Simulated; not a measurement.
# Ru2TbIn2, a composed functional +U: a self-consistent calculation at fixed positions

Program: an electronic-structure code (development build), plane waves with its own PAW datasets. The cell is a known structure type with other elements put in, at an estimated volume. It was generated, and needn't be a real material.

## Input

Lengths are in Å, energies in eV and positions fractional. Keys for the starting density, mixing and convergence are left out.

```yaml
crystal:
  lattice:
    - [0.0, 4.418822, 0.0]
    - [4.418822, 0.0, 0.0]
    - [2.209411, 2.209411, -5.088981]
  atoms:
    - { symbol: Ru, position: [0.75, 0.25, 0.5] }
    - { symbol: Ru, position: [0.25, 0.75, 0.5] }
    - { symbol: Tb, position: [0.0, 0.0, 0.0] }
    - { symbol: In, position: [0.371, 0.371, 0.258] }
    - { symbol: In, position: [0.629, 0.629, 0.742] }
kpoints:
  mp_grid: { grid: [5, 5, 4], shift: [0.0, 0.0, 0.0] }
magnetization:
  spin_polarized: false
scf:
  occupations: { method: fermi_dirac }
hamiltonian:
  pseudopotentials: { kind: paw }
  xc: { exchange: slater, correlation: pbe }
  hubbard:
    projectors: all-electron-ortho-atomic
    sites:
      - { species: Ru, l: d, u: 1.41, j: 0.73 }
      - { species: Tb, l: f, u: 8.05, j: 0.78 }
basis:
  ecutwfc: 420
```

## Result

- Free energy: -31871.7761 eV per cell, -6374.3552 eV per atom (its zero depends on the PAW datasets)
- Energy extrapolated to zero smearing: -31871.6770 eV per cell
- Valence electrons: 77
- k-points at the start of the run: 33
- Spin: not polarised

Electrons near each atom are the smooth valence density's integral over a sphere (radii in Å: Ru 1.40, Tb 1.40, In 1.40). The spheres may overlap, only waves up to 11 Å⁻¹ are summed, and the values aren't ionic charges.

| Atom | Electrons |
|---|---|
| Ru 1 | 15.22 |
| Ru 2 | 15.22 |
| Tb 3 | 16.57 |
| In 4 | 12.03 |
| In 5 | 12.03 |

Eigenvalues of the Hubbard occupation matrices (for one spin):

- Ru 1 4d: 0.69 0.76 0.76 0.76 0.79
- Ru 2 4d: 0.69 0.76 0.76 0.76 0.79
- Tb 3 4f: 0.02 0.02 0.03 1.00 1.00 1.00 1.00

Long-wave Fourier components of the smooth valence density, as its integral over the cell times exp(-iG·r), in electrons:

| h k l | d, Å | Re | Im |
|---|---|---|---|
| 0 0 1 | 5.089 | -12.4 | 0.00 |
| 0 1 0 | 4.053 | 0.96 | 0.00 |
| 0 1 1 | 4.053 | 0.96 | 0.00 |
| 1 0 0 | 4.053 | 0.96 | 0.00 |
| 1 0 1 | 4.053 | 0.96 | 0.00 |
| 1 1 1 | 3.125 | 7.42 | 0.00 |
| 1 -1 0 | 3.125 | 7.42 | 0.00 |
| 0 1 2 | 2.691 | 20.7 | 0.00 |
| 0 1 -1 | 2.691 | 20.7 | 0.00 |
| 1 0 2 | 2.691 | 20.7 | 0.00 |
| 1 0 -1 | 2.691 | 20.7 | 0.00 |
| 1 1 0 | 2.663 | 26.7 | 0.00 |
| 1 1 2 | 2.663 | 26.7 | 0.00 |
| 1 -1 1 | 2.663 | 26.7 | 0.00 |

This state isn't known to be the ground state.
